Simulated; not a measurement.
# B4Ir4Eu2, PBEsol: a self-consistent calculation at fixed positions

Program: an electronic-structure code (development build), plane waves with its own PAW datasets. The cell is strained, with displaced atoms. It was generated, and needn't be a real material.

## Input

Lengths are in Å, energies in eV and positions fractional. Keys for the starting density, mixing and convergence are left out.

```yaml
crystal:
  lattice:
    - [0.079681, 4.574836, 3.036946]
    - [-0.021908, -4.666356, 3.179126]
    - [5.292866, 0.103779, -3.056776]
  atoms:
    - { symbol: B, position: [0.701669, 0.809869, 0.249912] }
    - { symbol: B, position: [0.054746, 0.449398, 0.257779] }
    - { symbol: B, position: [0.299271, 0.199332, 0.760479] }
    - { symbol: B, position: [0.949149, 0.545936, 0.753473] }
    - { symbol: Ir, position: [0.736183, 0.493258, 0.984804] }
    - { symbol: Ir, position: [0.997862, 0.750817, 0.507727] }
    - { symbol: Ir, position: [0.260416, 0.507609, 0.00754] }
    - { symbol: Ir, position: [0.003303, 0.256871, 0.493139] }
    - { symbol: Eu, position: [0.376482, 0.13922, 0.254187] }
    - { symbol: Eu, position: [0.621826, 0.87899, 0.759395] }
kpoints:
  mp_grid: { grid: [4, 4, 4], shift: [0.5, 0.5, 0.5] }
magnetization:
  spin_polarized: false
scf:
  occupations: { method: fermi_dirac }
  lower_state_search: "off"
hamiltonian:
  pseudopotentials: { kind: paw }
  xc: pbesol
basis:
  ecutwfc: 420
```

## Result

- Free energy: -65129.4389 eV per cell, -6512.9439 eV per atom (its zero depends on the PAW datasets)
- Energy extrapolated to zero smearing: -65128.5629 eV per cell
- Valence electrons: 114
- k-points at the start of the run: 32
- Spin: not polarised

Electrons near each atom are the smooth valence density's integral over a sphere (radii in Å: B 1.15, Ir 1.40, Eu 1.40). The spheres may overlap, only waves up to 11 Å⁻¹ are summed, and the values aren't ionic charges.

| Atom | Electrons |
|---|---|
| B 1 | 3.07 |
| B 2 | 3.14 |
| B 3 | 3.15 |
| B 4 | 3.21 |
| Ir 5 | 16.41 |
| Ir 6 | 16.33 |
| Ir 7 | 16.44 |
| Ir 8 | 16.41 |
| Eu 9 | 14.74 |
| Eu 10 | 14.74 |

Long-wave Fourier components of the smooth valence density, as its integral over the cell times exp(-iG·r), in electrons:

| h k l | d, Å | Re | Im |
|---|---|---|---|
| 0 0 1 | 5.320 | 0.49 | 0.74 |
| 0 1 0 | 4.700 | -12.4 | -1.04 |
| 0 1 -1 | 4.686 | -8.63 | 0.46 |
| 1 0 0 | 4.638 | 9.01 | -0.26 |
| 1 -1 0 | 4.618 | 1.19 | 0.21 |
| 1 0 -1 | 4.538 | -11.9 | 0.79 |
| 1 -1 1 | 3.527 | -14.1 | -0.46 |
| 1 -1 -1 | 3.450 | 15.5 | 2.13 |
| 1 1 -1 | 3.107 | 1.21 | -0.05 |
| 1 0 1 | 2.948 | -34.3 | 0.47 |
| 0 1 1 | 2.940 | -31.7 | 0.80 |
| 0 1 -2 | 2.930 | -32.5 | 0.87 |
| 1 0 -2 | 2.871 | 32.0 | 1.10 |
| 1 -2 1 | 2.709 | 2.34 | -0.03 |

This state isn't known to be the ground state.
